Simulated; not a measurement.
# Nb2MnBa3O8, RPBE: a self-consistent calculation at fixed positions

Program: an electronic-structure code (development build), plane waves with its own PAW datasets. The cell is a crystal's, with a point defect. It was generated, and needn't be a real material.

## Input

Lengths are in Å, energies in eV and positions fractional. Keys for the starting density, mixing and convergence are left out.

```yaml
crystal:
  lattice:
    - [2.879965, 5.03416, 0.198102]
    - [-2.906348, 5.049398, 0.054202]
    - [0.176857, 0.179029, 7.496754]
  atoms:
    - { symbol: Nb, position: [0.312218, 0.336765, 0.204839] }
    - { symbol: Nb, position: [0.672592, 0.636465, 0.823962] }
    - { symbol: Mn, position: [0.005557, 0.016679, 0.499375] }
    - { symbol: Ba, position: [0.98055, 0.018655, 0.010882] }
    - { symbol: Ba, position: [0.312549, 0.343231, 0.666466] }
    - { symbol: Ba, position: [0.644061, 0.695007, 0.326515] }
    - { symbol: O, position: [0.505191, 0.488101, 0.000163] }
    - { symbol: O, position: [0.005139, 0.488755, 0.997401] }
    - { symbol: O, position: [0.486411, 0.992317, 0.976188] }
    - { symbol: O, position: [0.174327, 0.173851, 0.323783] }
    - { symbol: O, position: [0.625324, 0.179633, 0.326755] }
    - { symbol: O, position: [0.344844, 0.786902, 0.657627] }
    - { symbol: O, position: [0.837619, 0.812231, 0.666318] }
    - { symbol: O, position: [0.803903, 0.347173, 0.66948] }
kpoints:
  mp_grid: { grid: [4, 4, 3], shift: [0.0, 0.0, 0.0] }
magnetization:
  spin_polarized: false
scf:
  occupations: { method: fermi_dirac }
  lower_state_search: "off"
hamiltonian:
  pseudopotentials: { kind: paw }
  xc: rpbe
basis:
  ecutwfc: 420
```

## Result

- Free energy: -35464.1374 eV per cell, -2533.1527 eV per atom (its zero depends on the PAW datasets)
- Energy extrapolated to zero smearing: -35464.0172 eV per cell
- Valence electrons: 119
- k-points at the start of the run: 26
- Spin: not polarised

Electrons near each atom are the smooth valence density's integral over a sphere (radii in Å: Nb 1.40, Mn 1.40, Ba 1.40, O 0.95). The spheres may overlap, only waves up to 11 Å⁻¹ are summed, and the values aren't ionic charges.

| Atom | Electrons |
|---|---|
| Nb 1 | 12.14 |
| Nb 2 | 11.85 |
| Mn 3 | 14.29 |
| Ba 4 | 7.39 |
| Ba 5 | 7.41 |
| Ba 6 | 7.40 |
| O 7 | 5.69 |
| O 8 | 5.64 |
| O 9 | 5.63 |
| O 10 | 5.86 |
| O 11 | 5.71 |
| O 12 | 5.62 |
| O 13 | 5.64 |
| O 14 | 5.75 |

Long-wave Fourier components of the smooth valence density, as its integral over the cell times exp(-iG·r), in electrons:

| h k l | d, Å | Re | Im |
|---|---|---|---|
| 0 0 1 | 7.483 | -2.19 | 4.12 |
| 1 1 0 | 5.037 | -0.34 | -7.04 |
| 0 1 0 | 5.029 | 1.51 | -6.59 |
| 1 0 0 | 4.999 | -0.77 | 2.79 |
| 1 0 1 | 4.291 | -24.1 | 2.77 |
| 1 1 1 | 4.277 | -2.93 | 5.72 |
| 0 1 -1 | 4.209 | 2.08 | 7.30 |
| 0 1 1 | 4.140 | -33.3 | -3.53 |
| 1 1 -1 | 4.087 | -23.2 | -3.98 |
| 1 0 -1 | 4.035 | -0.21 | -1.59 |
| 0 0 2 | 3.742 | 1.34 | -2.19 |
| 1 0 2 | 3.096 | 6.34 | -5.93 |
| 1 1 2 | 3.077 | 25.6 | -6.54 |
| 0 1 -2 | 3.028 | 15.5 | -0.55 |

This state isn't known to be the ground state.
